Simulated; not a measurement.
# Sc2P2Se2, r2SCAN: a self-consistent calculation at fixed positions

Program: an electronic-structure code (development build), plane waves with its own PAW datasets. The cell is a known structure type with other elements put in, then strained and with its atoms displaced. It was generated, and needn't be a real material.

## Input

Lengths are in Å, energies in eV and positions fractional. Keys for the starting density, mixing and convergence are left out.

```yaml
crystal:
  lattice:
    - [-0.05277, 0.060555, 5.054876]
    - [3.547972, 0.058149, -0.037895]
    - [1.903921, 6.359879, -2.468949]
  atoms:
    - { symbol: Sc, position: [0.626029, 0.876461, 0.230808] }
    - { symbol: Sc, position: [0.371171, 0.115047, 0.753482] }
    - { symbol: P, position: [0.196718, 0.478847, 0.996576] }
    - { symbol: P, position: [0.771439, 0.49174, 0.98994] }
    - { symbol: Se, position: [0.213274, 0.790867, 0.416283] }
    - { symbol: Se, position: [0.787978, 0.212784, 0.573344] }
kpoints:
  mp_grid: { grid: [4, 5, 3], shift: [0.5, 0.0, 0.5] }
magnetization:
  spin_polarized: false
scf:
  occupations: { method: fermi_dirac }
  lower_state_search: "off"
hamiltonian:
  pseudopotentials: { kind: paw }
  xc: r2scan
basis:
  ecutwfc: 500
```

## Result

- Free energy: -16762.1530 eV per cell, -2793.6922 eV per atom (its zero depends on the PAW datasets)
- Energy extrapolated to zero smearing: -16762.0984 eV per cell
- Valence electrons: 64
- k-points at the start of the run: 30
- Spin: not polarised

Electrons near each atom are the smooth valence density's integral over a sphere (radii in Å: Sc 1.40, P 1.39, Se 1.40). The spheres may overlap, only waves up to 11 Å⁻¹ are summed, and the values aren't ionic charges.

| Atom | Electrons |
|---|---|
| Sc 1 | 9.57 |
| Sc 2 | 9.57 |
| P 3 | 4.61 |
| P 4 | 4.71 |
| Se 5 | 15.06 |
| Se 6 | 15.05 |

Long-wave Fourier components of the smooth valence density, as its integral over the cell times exp(-iG·r), in electrons:

| h k l | d, Å | Re | Im |
|---|---|---|---|
| 0 0 1 | 6.357 | -16.3 | -0.43 |
| 1 0 0 | 4.736 | -3.94 | 0.04 |
| 1 0 -1 | 4.656 | -4.30 | 0.39 |
| 0 1 1 | 3.445 | 11.5 | 0.28 |
| 0 1 0 | 3.387 | 11.4 | -0.22 |
| 1 0 1 | 3.287 | -5.51 | 0.22 |
| 1 0 -2 | 3.208 | -6.71 | 0.40 |
| 0 0 2 | 3.179 | 3.40 | -0.14 |
| 1 -1 -1 | 2.933 | 8.54 | 0.28 |
| 1 1 0 | 2.873 | 8.37 | -0.93 |
| 0 1 2 | 2.765 | -24.0 | -2.18 |
| 0 1 -1 | 2.676 | -23.2 | 0.60 |
| 1 -1 -2 | 2.676 | -19.5 | 1.18 |
| 1 1 1 | 2.659 | -18.6 | -0.47 |

This state isn't known to be the ground state.
